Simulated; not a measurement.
# S6Bi2Ag2, r2SCAN: a self-consistent calculation at fixed positions

Program: an electronic-structure code (development build), plane waves with its own PAW datasets. The cell is disordered. It was generated, and needn't be a real material.

## Input

Lengths are in Å, energies in eV and positions fractional. Keys for the starting density, mixing and convergence are left out.

```yaml
crystal:
  lattice:
    - [6.463347, -0.227296, -1.209585]
    - [0.538646, 6.758836, -0.25424]
    - [-0.639578, -0.789135, 5.881442]
  atoms:
    - { symbol: S, position: [0.462516, 0.877309, 0.128596] }
    - { symbol: S, position: [0.344807, 0.762954, 0.469817] }
    - { symbol: S, position: [0.009503, 0.280973, 0.369347] }
    - { symbol: S, position: [0.742285, 0.421185, 0.647454] }
    - { symbol: S, position: [0.456215, 0.137145, 0.525869] }
    - { symbol: S, position: [0.37603, 0.516384, 0.755797] }
    - { symbol: Bi, position: [0.747664, 0.860978, 0.830419] }
    - { symbol: Bi, position: [0.144274, 0.075718, 0.778355] }
    - { symbol: Ag, position: [0.088838, 0.531225, 0.053717] }
    - { symbol: Ag, position: [0.552598, 0.307437, 0.145064] }
kpoints:
  mp_grid: { grid: [3, 3, 3], shift: [0.5, 0.0, 0.0] }
magnetization:
  spin_polarized: false
scf:
  occupations: { method: fermi_dirac }
  lower_state_search: "off"
hamiltonian:
  pseudopotentials: { kind: paw }
  xc: r2scan
basis:
  ecutwfc: 500
```

## Result

- Free energy: -45459.8425 eV per cell, -4545.9843 eV per atom (its zero depends on the PAW datasets)
- Energy extrapolated to zero smearing: -45459.7577 eV per cell
- Valence electrons: 104
- k-points at the start of the run: 14
- Spin: not polarised

Electrons near each atom are the smooth valence density's integral over a sphere (radii in Å: S 1.32, Bi 1.40, Ag 1.40). The spheres may overlap, only waves up to 11 Å⁻¹ are summed, and the values aren't ionic charges.

| Atom | Electrons |
|---|---|
| S 1 | 5.06 |
| S 2 | 5.09 |
| S 3 | 5.03 |
| S 4 | 5.02 |
| S 5 | 5.06 |
| S 6 | 5.03 |
| Bi 7 | 12.61 |
| Bi 8 | 12.61 |
| Ag 9 | 17.83 |
| Ag 10 | 17.82 |

Long-wave Fourier components of the smooth valence density, as its integral over the cell times exp(-iG·r), in electrons:

| h k l | d, Å | Re | Im |
|---|---|---|---|
| 0 1 0 | 6.678 | -6.67 | -11.0 |
| 1 0 0 | 6.313 | -5.26 | -6.28 |
| 0 0 1 | 5.643 | 22.0 | 5.12 |
| 1 0 -1 | 4.944 | 6.90 | -10.0 |
| 0 1 -1 | 4.724 | 0.42 | -14.8 |
| 1 1 0 | 4.589 | -5.99 | 10.1 |
| 1 -1 0 | 4.586 | -4.72 | -3.44 |
| 1 1 -1 | 4.292 | -21.1 | 24.6 |
| 0 1 1 | 3.989 | -21.7 | 17.6 |
| 1 0 1 | 3.725 | 3.31 | 9.56 |
| 1 -1 -1 | 3.717 | 2.87 | -22.1 |
| 1 -1 1 | 3.420 | -10.6 | 21.5 |
| 0 2 0 | 3.339 | 4.38 | 8.75 |
| 2 0 0 | 3.156 | 9.72 | -20.6 |

This state isn't known to be the ground state.
